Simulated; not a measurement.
# TmRh2Ge2, r2SCAN: a self-consistent calculation at fixed positions

Program: an electronic-structure code (development build), plane waves with its own PAW datasets. The cell is strained, with displaced atoms. It was generated, and needn't be a real material.

## Input

Lengths are in Å, energies in eV and positions fractional. Keys for the starting density, mixing and convergence are left out.

```yaml
crystal:
  lattice:
    - [0.001041, 4.12828, 0.005702]
    - [4.139577, 0.001041, 0.00766]
    - [2.060761, 2.057553, -5.150151]
  atoms:
    - { symbol: Tm, position: [0.996607, 0.979322, 0.055716] }
    - { symbol: Rh, position: [0.752611, 0.302065, 0.496993] }
    - { symbol: Rh, position: [0.256374, 0.764707, 0.500848] }
    - { symbol: Ge, position: [0.3617, 0.41038, 0.251116] }
    - { symbol: Ge, position: [0.608613, 0.585714, 0.772476] }
kpoints:
  mp_grid: { grid: [5, 5, 4], shift: [0.0, 0.0, 0.0] }
magnetization:
  spin_polarized: false
scf:
  occupations: { method: tetrahedron }
  lower_state_search: standard
hamiltonian:
  pseudopotentials: { kind: paw }
  xc: r2scan
basis:
  ecutwfc: 500
```

## Result

- Free energy: -34362.0384 eV per cell, -6872.4077 eV per atom (its zero depends on the PAW datasets)
- Valence electrons: 85
- k-points at the start of the run: 51
- Spin: not polarised

Electrons near each atom are the smooth valence density's integral over a sphere (radii in Å: Tm 1.40, Rh 1.40, Ge 1.40). The spheres may overlap, only waves up to 11 Å⁻¹ are summed, and the values aren't ionic charges.

| Atom | Electrons |
|---|---|
| Tm 1 | 20.89 |
| Rh 2 | 16.54 |
| Rh 3 | 16.49 |
| Ge 4 | 13.55 |
| Ge 5 | 13.42 |

Long-wave Fourier components of the smooth valence density, as its integral over the cell times exp(-iG·r), in electrons:

| h k l | d, Å | Re | Im |
|---|---|---|---|
| 0 0 1 | 5.157 | -8.74 | -7.11 |
| 0 1 0 | 3.847 | -3.92 | 2.73 |
| 0 1 1 | 3.837 | 7.39 | -3.64 |
| 1 0 0 | 3.836 | 1.97 | -1.08 |
| 1 0 1 | 3.829 | 1.13 | -6.09 |
| 1 1 1 | 2.924 | 13.6 | 2.35 |
| 1 -1 0 | 2.922 | 13.5 | -3.97 |
| 0 1 -1 | 2.650 | 23.7 | 6.93 |
| 1 0 -1 | 2.645 | 25.1 | 7.22 |
| 0 1 2 | 2.640 | 24.2 | -9.40 |
| 1 0 2 | 2.638 | 21.6 | -9.74 |
| 0 0 2 | 2.578 | 12.0 | -6.39 |
| 1 1 0 | 2.548 | 36.0 | -1.73 |
| 1 -1 1 | 2.543 | 35.5 | -2.85 |

This state isn't known to be the ground state.
